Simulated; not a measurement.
# InMn3N, B3LYP5: a self-consistent calculation at fixed positions

Program: an electronic-structure code (development build), plane waves with its own PAW datasets. The cell is a known structure type with other elements put in, then strained and with its atoms displaced. It was generated, and needn't be a real material.

## Input

Lengths are in Å, energies in eV and positions fractional. Keys for the starting density, mixing and convergence are left out.

```yaml
crystal:
  lattice:
    - [4.084315, -0.010061, -0.090531]
    - [-0.010061, 4.123321, 0.031919]
    - [-0.090531, 0.031919, 4.037588]
  atoms:
    - { symbol: In, position: [0.016647, 0.994463, 0.006332] }
    - { symbol: Mn, position: [0.010942, 0.493223, 0.507696], spin: -4.5 }
    - { symbol: Mn, position: [0.507259, 0.003361, 0.498343], spin: -4.5 }
    - { symbol: Mn, position: [0.514751, 0.510788, 0.006008], spin: 4.5 }
    - { symbol: "N", position: [0.501823, 0.499034, 0.493202] }
kpoints:
  mp_grid: { grid: [3, 3, 3], shift: [0, 0, 0] }
magnetization:
  spin_polarized: true
scf:
  occupations: { method: methfessel_paxton, width: 0.1052 }
hamiltonian:
  pseudopotentials: { kind: paw }
  xc: b3lyp5
basis:
  ecutwfc: 420
```

## Result

The hybrid ran on the mesh above. Its free energy and density were then corrected to a 5×5×5 mesh, by adding the change that a BLYP run showed between the two meshes.

- Free energy: -17697.4107 eV per cell, -3539.4821 eV per atom (its zero depends on the PAW datasets)
- Valence electrons: 63
- k-points at the start of the run: 14
- Spin: collinear
- Total spin moment of the cell: about -3.2 μB

Electrons near each atom are the smooth valence density's integral over a sphere (radii in Å: In 1.40, Mn 1.40, N 1.02). The spheres may overlap, only waves up to 11 Å⁻¹ are summed, and the values aren't ionic charges. The spin moments are the program's own, from other spheres that don't overlap.

| Atom | Electrons | Spin moment, μB |
|---|---|---|
| In 1 | 11.75 | 0.08 |
| Mn 2 | 14.58 | -3.29 |
| Mn 3 | 14.55 | -3.33 |
| Mn 4 | 14.61 | 3.35 |
| N 5 | 5.07 | 0.03 |

Long-wave Fourier components of the smooth valence density, as its integral over the cell times exp(-iG·r), in electrons:

| h k l | d, Å | Re | Im |
|---|---|---|---|
| 0 1 0 | 4.123 | -6.62 | 0.36 |
| 1 0 0 | 4.081 | -6.66 | -0.11 |
| 0 0 1 | 4.034 | -6.64 | -0.55 |
| 1 0 -1 | 2.935 | 0.53 | -0.47 |
| 1 -1 0 | 2.907 | 0.46 | 0.05 |
| 0 1 1 | 2.906 | 0.57 | 1.27 |
| 1 1 0 | 2.894 | 0.34 | -1.21 |
| 0 1 -1 | 2.861 | 0.41 | 1.97 |
| 1 0 1 | 2.807 | 0.46 | 1.21 |
| 1 -1 -1 | 2.408 | 29.9 | -1.19 |
| 1 1 -1 | 2.375 | 29.5 | -1.60 |
| 1 1 1 | 2.329 | 28.9 | -3.57 |
| 1 -1 1 | 2.312 | 28.7 | -3.12 |
| 0 2 0 | 2.062 | 30.4 | -0.35 |

This state isn't known to be the ground state.
